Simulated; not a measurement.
# Se2SbTl, a composed functional: a self-consistent calculation at fixed positions

Program: an electronic-structure code (development build), plane waves with its own PAW datasets. The cell is a known structure type with other elements put in, at an estimated volume. It was generated, and needn't be a real material.

## Input

Lengths are in Å, energies in eV and positions fractional. Keys for the starting density, mixing and convergence are left out.

```yaml
crystal:
  lattice:
    - [2.135855, 3.699408, 0.0]
    - [-2.135855, 3.699408, 0.0]
    - [0.0, -2.466269, 7.498585]
  atoms:
    - { symbol: Se, position: [0.243, 0.243, 0.729] }
    - { symbol: Se, position: [0.757, 0.757, 0.271] }
    - { symbol: Sb, position: [0.5, 0.5, 0.5] }
    - { symbol: Tl, position: [0.0, 0.0, 0.0] }
kpoints:
  mp_grid: { grid: [5, 5, 3], shift: [0.0, 0.0, 0.0] }
magnetization:
  spin_polarized: false
scf:
  occupations: { method: methfessel_paxton, width: 0.0521 }
  lower_state_search: "off"
hamiltonian:
  pseudopotentials: { kind: paw }
  xc: { exchange: rpw86, correlation: vwn5 }
basis:
  ecutwfc: 420
```

## Result

- Free energy: -29301.5059 eV per cell, -7325.3765 eV per atom (its zero depends on the PAW datasets)
- Energy extrapolated to zero smearing: -29301.5059 eV per cell
- Valence electrons: 60
- k-points at the start of the run: 24
- Spin: not polarised

Electrons near each atom are the smooth valence density's integral over a sphere (radii in Å: Se 1.40, Sb 1.40, Tl 1.40). The spheres may overlap, only waves up to 11 Å⁻¹ are summed, and the values aren't ionic charges.

| Atom | Electrons |
|---|---|
| Se 1 | 14.96 |
| Se 2 | 14.96 |
| Sb 3 | 12.80 |
| Tl 4 | 11.23 |

Long-wave Fourier components of the smooth valence density, as the integral over the cell of the density times exp(-iG·r), in electrons:

| h k l | d, Å | Re | Im |
|---|---|---|---|
| 0 0 1 | 7.499 | -5.86 | 0.00 |
| 0 0 2 | 3.749 | -5.19 | 0.00 |
| 0 1 0 | 3.650 | -0.78 | 0.00 |
| 1 1 -1 | 3.650 | -0.78 | 0.00 |
| 1 0 0 | 3.650 | -0.78 | 0.00 |
| 1 1 0 | 3.514 | -5.96 | 0.00 |
| 0 1 -1 | 3.514 | -5.96 | 0.00 |
| 1 0 -1 | 3.514 | -5.96 | 0.00 |
| 0 1 1 | 3.091 | 38.1 | 0.00 |
| 1 0 1 | 3.091 | 38.1 | 0.00 |
| 1 1 -2 | 3.091 | 38.1 | 0.00 |
| 0 1 -2 | 2.857 | 2.72 | 0.00 |
| 1 0 -2 | 2.857 | 2.72 | 0.00 |
| 1 1 1 | 2.857 | 2.72 | 0.00 |

This state isn't known to be the ground state.
